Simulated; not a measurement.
# Cd3Au3La2Ce, PBE: a self-consistent calculation at fixed positions

Program: an electronic-structure code (development build), plane waves with its own PAW datasets. The cell is a crystal's, with a point defect. It was generated, and needn't be a real material.

## Input

Lengths are in Å, energies in eV and positions fractional. Keys for the starting density, mixing and convergence are left out.

```yaml
crystal:
  lattice:
    - [3.930147, 6.839319, -0.111103]
    - [-3.827868, 6.780268, -0.109737]
    - [-0.000723, -0.067448, 4.145143]
  atoms:
    - { symbol: Cd, position: [0.762387, 0.242327, 0.504704] }
    - { symbol: Cd, position: [0.260308, 0.995435, 0.493578] }
    - { symbol: Cd, position: [0.006363, 0.773098, 0.478055] }
    - { symbol: Au, position: [0.996409, 0.997387, 0.042175] }
    - { symbol: La, position: [0.410691, 0.578551, 0.995001] }
    - { symbol: Ce, position: [0.592125, 0.982325, 0.05791] }
    - { symbol: La, position: [0.989571, 0.427298, 0.003982] }
    - { symbol: Au, position: [0.66761, 0.687566, 0.49602] }
    - { symbol: Au, position: [0.341732, 0.333492, 0.489441] }
kpoints:
  mp_grid: { grid: [3, 3, 4], shift: [0.5, 0.5, 0.0] }
magnetization:
  spin_polarized: false
scf:
  occupations: { method: fermi_dirac }
  lower_state_search: "off"
hamiltonian:
  pseudopotentials: { kind: paw }
  xc: pbe
basis:
  ecutwfc: 420
```

## Result

- Free energy: -83292.2133 eV per cell, -9254.6904 eV per atom (its zero depends on the PAW datasets)
- Energy extrapolated to zero smearing: -83292.0254 eV per cell
- Valence electrons: 151
- k-points at the start of the run: 19
- Spin: not polarised

Electrons near each atom are the smooth valence density's integral over a sphere (radii in Å: Cd 1.40, Au 1.40, La 1.40, Ce 1.40). The spheres may overlap, only waves up to 11 Å⁻¹ are summed, and the values aren't ionic charges.

| Atom | Electrons |
|---|---|
| Cd 1 | 18.84 |
| Cd 2 | 18.83 |
| Cd 3 | 18.92 |
| Au 4 | 17.99 |
| La 5 | 8.21 |
| Ce 6 | 9.36 |
| La 7 | 8.20 |
| Au 8 | 17.97 |
| Au 9 | 17.92 |

Long-wave Fourier components of the smooth valence density, as its integral over the cell times exp(-iG·r), in electrons:

| h k l | d, Å | Re | Im |
|---|---|---|---|
| 1 1 0 | 6.806 | 12.4 | 2.19 |
| 1 0 0 | 6.784 | 11.1 | 1.39 |
| 0 1 0 | 6.697 | 17.9 | 3.00 |
| 0 0 1 | 4.144 | -44.1 | -10.0 |
| 2 1 0 | 3.943 | 25.8 | 17.4 |
| 1 2 0 | 3.891 | 19.1 | -20.5 |
| 1 -1 0 | 3.879 | 19.4 | -16.6 |
| 1 1 -1 | 3.591 | 2.95 | 0.84 |
| 1 0 -1 | 3.562 | 8.34 | 4.39 |
| 0 1 -1 | 3.549 | 1.10 | 5.94 |
| 1 0 1 | 3.511 | 7.74 | -2.28 |
| 0 1 1 | 3.499 | 5.43 | -5.78 |
| 1 1 1 | 3.489 | 8.74 | -0.48 |
| 2 2 0 | 3.403 | -1.00 | 8.96 |

This state isn't known to be the ground state.
